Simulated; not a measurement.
# Cl4, r2SCAN: a self-consistent calculation at fixed positions

Program: an electronic-structure code (development build), plane waves with its own PAW datasets. The cell matches entry 9008593 of the Crystallography Open Database, at 1.027 times its volume per atom.

## Input

Lengths are in Å, energies in eV and positions fractional. Keys for the starting density, mixing and convergence are left out.

```yaml
crystal:
  lattice:
    - [-3.14781382, 0.0, 2.2599689]
    - [0.0, -8.33363531, 0.0]
    - [3.14781382, 0.0, 2.2599689]
  atoms:
    - { symbol: Cl, position: [0.13, 0.9, 0.13] }
    - { symbol: Cl, position: [0.63, 0.6, 0.63] }
    - { symbol: Cl, position: [0.87, 0.1, 0.87] }
    - { symbol: Cl, position: [0.37, 0.4, 0.37] }
kpoints:
  mp_grid: { grid: [5, 2, 5], shift: [0.0, 0.5, 0.0] }
magnetization:
  spin_polarized: false
scf:
  occupations: { method: fermi_dirac }
  lower_state_search: "off"
hamiltonian:
  pseudopotentials: { kind: paw }
  xc: r2scan
basis:
  ecutwfc: 500
```

## Result

- Free energy: -4334.4469 eV per cell, -1083.6117 eV per atom (its zero depends on the PAW datasets)
- Energy extrapolated to zero smearing: -4334.4469 eV per cell
- Valence electrons: 28
- k-points at the start of the run: 9
- Spin: not polarised

Electrons near each atom are the smooth valence density's integral over a sphere (radii in Å: Cl 1.28). The spheres may overlap, only waves up to 11 Å⁻¹ are summed, and the values aren't ionic charges.

| Atom | Electrons |
|---|---|
| Cl 1 | 6.16 |
| Cl 2 | 6.16 |
| Cl 3 | 6.16 |
| Cl 4 | 6.16 |

Long-wave Fourier components of the smooth valence density, as its integral over the cell times exp(-iG·r), in electrons:

| h k l | d, Å | Re | Im |
|---|---|---|---|
| 0 2 0 | 4.167 | 6.00 | 0.00 |
| 0 1 1 | 3.360 | 8.57 | 0.00 |
| 0 1 -1 | 3.360 | 8.57 | 0.00 |
| 1 1 0 | 3.360 | 8.57 | 0.00 |
| 1 -1 0 | 3.360 | 8.57 | 0.00 |
| 1 0 -1 | 3.148 | 14.1 | 0.00 |
| 0 2 1 | 2.755 | 8.28 | 0.00 |
| 0 2 -1 | 2.755 | -8.28 | 0.00 |
| 1 2 0 | 2.755 | 8.28 | 0.00 |
| 1 -2 0 | 2.755 | -8.28 | 0.00 |
| 1 2 -1 | 2.512 | 3.18 | 0.00 |
| 1 -2 -1 | 2.512 | 3.18 | 0.00 |
| 1 0 1 | 2.260 | -0.34 | 0.00 |
| 0 3 1 | 2.215 | -2.06 | 0.00 |

This state isn't known to be the ground state.
